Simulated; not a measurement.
# K2AgAuCl6, PBE: a self-consistent calculation at fixed positions

Program: an electronic-structure code (development build), plane waves with its own PAW datasets. The cell is a known structure type with other elements put in, then strained and with its atoms displaced. It was generated, and needn't be a real material.

## Input

Lengths are in Å, energies in eV and positions fractional. Keys for the starting density, mixing and convergence are left out.

```yaml
crystal:
  lattice:
    - [-0.064741, 5.218348, 4.857999]
    - [4.902651, -0.104336, 4.897594]
    - [4.958728, 5.314021, -0.160414]
  atoms:
    - { symbol: K, position: [0.266529, 0.252883, 0.240739] }
    - { symbol: K, position: [0.769557, 0.754168, 0.751987] }
    - { symbol: Ag, position: [0.525248, 0.497025, 0.473646] }
    - { symbol: Au, position: [0.981099, 0.990145, 0.021054] }
    - { symbol: Cl, position: [0.757266, 0.237305, 0.235918] }
    - { symbol: Cl, position: [0.221765, 0.76726, 0.237626] }
    - { symbol: Cl, position: [0.225784, 0.757465, 0.759988] }
    - { symbol: Cl, position: [0.763879, 0.254564, 0.747751] }
    - { symbol: Cl, position: [0.233789, 0.245418, 0.761245] }
    - { symbol: Cl, position: [0.741748, 0.749946, 0.271964] }
kpoints:
  mp_grid: { grid: [3, 3, 3], shift: [0.0, 0.0, 0.5] }
magnetization:
  spin_polarized: false
scf:
  occupations: { method: fermi_dirac }
  lower_state_search: "off"
hamiltonian:
  pseudopotentials: { kind: paw }
  xc: pbe
basis:
  ecutwfc: 420
```

## Result

- Free energy: -30301.7671 eV per cell, -3030.1767 eV per atom (its zero depends on the PAW datasets)
- Energy extrapolated to zero smearing: -30301.7216 eV per cell
- Valence electrons: 98
- k-points at the start of the run: 14
- Spin: not polarised

Electrons near each atom are the smooth valence density's integral over a sphere (radii in Å: K 1.40, Ag 1.40, Au 1.40, Cl 1.28). The spheres may overlap, only waves up to 11 Å⁻¹ are summed, and the values aren't ionic charges.

| Atom | Electrons |
|---|---|
| K 1 | 7.78 |
| K 2 | 7.78 |
| Ag 3 | 17.98 |
| Au 4 | 17.92 |
| Cl 5 | 6.32 |
| Cl 6 | 6.22 |
| Cl 7 | 6.21 |
| Cl 8 | 6.18 |
| Cl 9 | 6.19 |
| Cl 10 | 6.32 |

Long-wave Fourier components of the smooth valence density, as its integral over the cell times exp(-iG·r), in electrons:

| h k l | d, Å | Re | Im |
|---|---|---|---|
| 0 0 1 | 5.976 | 1.12 | -4.76 |
| 0 1 0 | 5.882 | 1.04 | 0.66 |
| 1 0 0 | 5.833 | 2.88 | 4.66 |
| 1 1 1 | 5.729 | 1.66 | 0.51 |
| 1 0 1 | 5.315 | 29.6 | 0.61 |
| 0 1 1 | 4.962 | 28.5 | 0.29 |
| 1 1 0 | 4.954 | 28.4 | 1.93 |
| 0 1 -1 | 3.697 | 30.2 | -0.03 |
| 1 -1 0 | 3.631 | 30.2 | -3.59 |
| 1 1 2 | 3.623 | 29.9 | -1.91 |
| 2 1 1 | 3.556 | 29.5 | -2.21 |
| 1 0 -1 | 3.549 | 28.9 | -4.68 |
| 1 2 1 | 3.464 | 29.5 | -0.70 |
| 1 0 2 | 3.204 | -3.46 | -4.09 |

This state isn't known to be the ground state.
